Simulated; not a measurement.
# As4Th2, a composed functional: a self-consistent calculation at fixed positions

Program: an electronic-structure code (development build), plane waves with its own PAW datasets. The cell is strained, with displaced atoms. It was generated, and needn't be a real material.

## Input

Lengths are in Å, energies in eV and positions fractional. Keys for the starting density, mixing and convergence are left out.

```yaml
crystal:
  lattice:
    - [4.173135, 0.040794, 0.066515]
    - [0.040794, 4.119372, 0.115132]
    - [0.13959, 0.241619, 8.700279]
  atoms:
    - { symbol: As, position: [0.957375, 0.993383, 0.004343] }
    - { symbol: As, position: [0.474235, 0.395667, 0.974544] }
    - { symbol: As, position: [0.488774, 0.969476, 0.664979] }
    - { symbol: As, position: [0.963349, 0.393355, 0.353269] }
    - { symbol: Th, position: [0.56363, 0.992373, 0.24099] }
    - { symbol: Th, position: [0.9973, 0.43735, 0.706827] }
kpoints:
  mp_grid: { grid: [3, 3, 1], shift: [0, 0, 0] }
magnetization:
  spin_polarized: false
scf:
  occupations: { method: fermi_dirac, width: 0.0914 }
hamiltonian:
  pseudopotentials: { kind: paw }
  xc: { preset: r2scan0, exx: 0.187 }
basis:
  ecutwfc: 500
```

## Result

The hybrid ran on the mesh above. Its free energy and density were then corrected to a 4×5×2 mesh, by adding the change that an r2SCAN run showed between the two meshes.

- Free energy: -45944.9067 eV per cell, -7657.4845 eV per atom (its zero depends on the PAW datasets)
- Valence electrons: 84
- k-points at the start of the run: 5
- Spin: not polarised

Electrons near each atom are the smooth valence density's integral over a sphere (radii in Å: As 1.40, Th 1.40). The spheres may overlap, only waves up to 11 Å⁻¹ are summed, and the values aren't ionic charges.

| Atom | Electrons |
|---|---|
| As 1 | 14.22 |
| As 2 | 14.11 |
| As 3 | 14.26 |
| As 4 | 14.29 |
| Th 5 | 8.64 |
| Th 6 | 8.48 |

Long-wave Fourier components of the smooth valence density, as its integral over the cell times exp(-iG·r), in electrons:

| h k l | d, Å | Re | Im |
|---|---|---|---|
| 0 0 1 | 8.687 | 10.1 | 2.40 |
| 0 0 2 | 4.343 | 2.14 | 0.02 |
| 1 0 0 | 4.171 | -0.05 | 5.82 |
| 0 1 0 | 4.114 | 5.37 | -14.1 |
| 1 0 1 | 3.807 | 2.54 | -10.4 |
| 0 1 1 | 3.800 | -0.31 | 2.11 |
| 1 0 -1 | 3.715 | -8.06 | 10.8 |
| 0 1 -1 | 3.641 | 8.01 | -7.62 |
| 0 1 2 | 3.073 | 8.08 | -21.9 |
| 1 0 2 | 3.056 | 0.71 | 12.6 |
| 1 0 -2 | 2.963 | 4.56 | -13.8 |
| 1 1 0 | 2.956 | -6.22 | -0.24 |
| 0 1 -2 | 2.908 | -9.69 | 14.3 |
| 1 -1 0 | 2.902 | -6.79 | 5.77 |

This state isn't known to be the ground state.
